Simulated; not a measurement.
# Mg2Ge2Ni6, a composed functional: a self-consistent calculation at fixed positions

Program: an electronic-structure code (development build), plane waves with its own PAW datasets. The cell is a known structure type with other elements put in, at an estimated volume. It was generated, and needn't be a real material.

## Input

Lengths are in Å, energies in eV and positions fractional. Keys for the starting density, mixing and convergence are left out.

```yaml
crystal:
  lattice:
    - [2.628093, 4.55199, 0.0]
    - [-2.628093, 4.55199, 0.0]
    - [-2.628093, 1.517326, 4.876676]
  atoms:
    - { symbol: Mg, position: [0.359, 0.282, 0.077] }
    - { symbol: Mg, position: [0.641, 0.718, 0.923] }
    - { symbol: Ge, position: [0.15363, 0.69274, 0.46089] }
    - { symbol: Ge, position: [0.84637, 0.30726, 0.53911] }
    - { symbol: Ni, position: [0.5606, 0.2231, 0.7308] }
    - { symbol: Ni, position: [0.2163, 0.8298, 0.7308] }
    - { symbol: Ni, position: [0.9539, 0.4855, 0.7308] }
    - { symbol: Ni, position: [0.4394, 0.7769, 0.2692] }
    - { symbol: Ni, position: [0.7837, 0.1702, 0.2692] }
    - { symbol: Ni, position: [0.0461, 0.5145, 0.2692] }
kpoints:
  mp_grid: { grid: [4, 5, 4], shift: [0.0, 0.0, 0.0] }
magnetization:
  spin_polarized: false
scf:
  occupations: { method: fermi_dirac }
  lower_state_search: "off"
hamiltonian:
  pseudopotentials: { kind: paw }
  xc:
    exchange: { pbe: { weight: 1.0, kappa: 0.977, mu: 0.1366 } }
    correlation: lyp
basis:
  ecutwfc: 420
```

## Result

- Free energy: -47164.5225 eV per cell, -4716.4523 eV per atom (its zero depends on the PAW datasets)
- Energy extrapolated to zero smearing: -47164.4840 eV per cell
- Valence electrons: 156
- k-points at the start of the run: 42
- Spin: not polarised

Electrons near each atom are the smooth valence density's integral over a sphere (radii in Å: Mg 1.40, Ge 1.40, Ni 1.38). The spheres may overlap, only waves up to 11 Å⁻¹ are summed, and the values aren't ionic charges.

| Atom | Electrons |
|---|---|
| Mg 1 | 10.13 |
| Mg 2 | 10.13 |
| Ge 3 | 15.49 |
| Ge 4 | 15.49 |
| Ni 5 | 18.45 |
| Ni 6 | 18.45 |
| Ni 7 | 18.45 |
| Ni 8 | 18.45 |
| Ni 9 | 18.45 |
| Ni 10 | 18.45 |

Long-wave Fourier components of the smooth valence density, as its integral over the cell times exp(-iG·r), in electrons:

| h k l | d, Å | Re | Im |
|---|---|---|---|
| 0 0 1 | 4.877 | -19.6 | 0.00 |
| 0 1 1 | 4.346 | 10.2 | 0.00 |
| 1 0 0 | 4.346 | 10.2 | 0.00 |
| 1 1 0 | 4.346 | 10.2 | 0.00 |
| 1 1 1 | 3.865 | -21.4 | 0.00 |
| 0 1 0 | 3.865 | -21.4 | 0.00 |
| 1 0 -1 | 3.865 | -21.4 | 0.00 |
| 0 1 2 | 2.851 | -19.2 | 0.00 |
| 1 0 1 | 2.851 | -19.2 | 0.00 |
| 1 1 -1 | 2.851 | -19.2 | 0.00 |
| 1 2 1 | 2.628 | -4.86 | 0.00 |
| 1 -1 -1 | 2.628 | -4.86 | 0.00 |
| 2 1 0 | 2.628 | -4.86 | 0.00 |
| 1 1 2 | 2.461 | 1.67 | 0.00 |

This state isn't known to be the ground state.
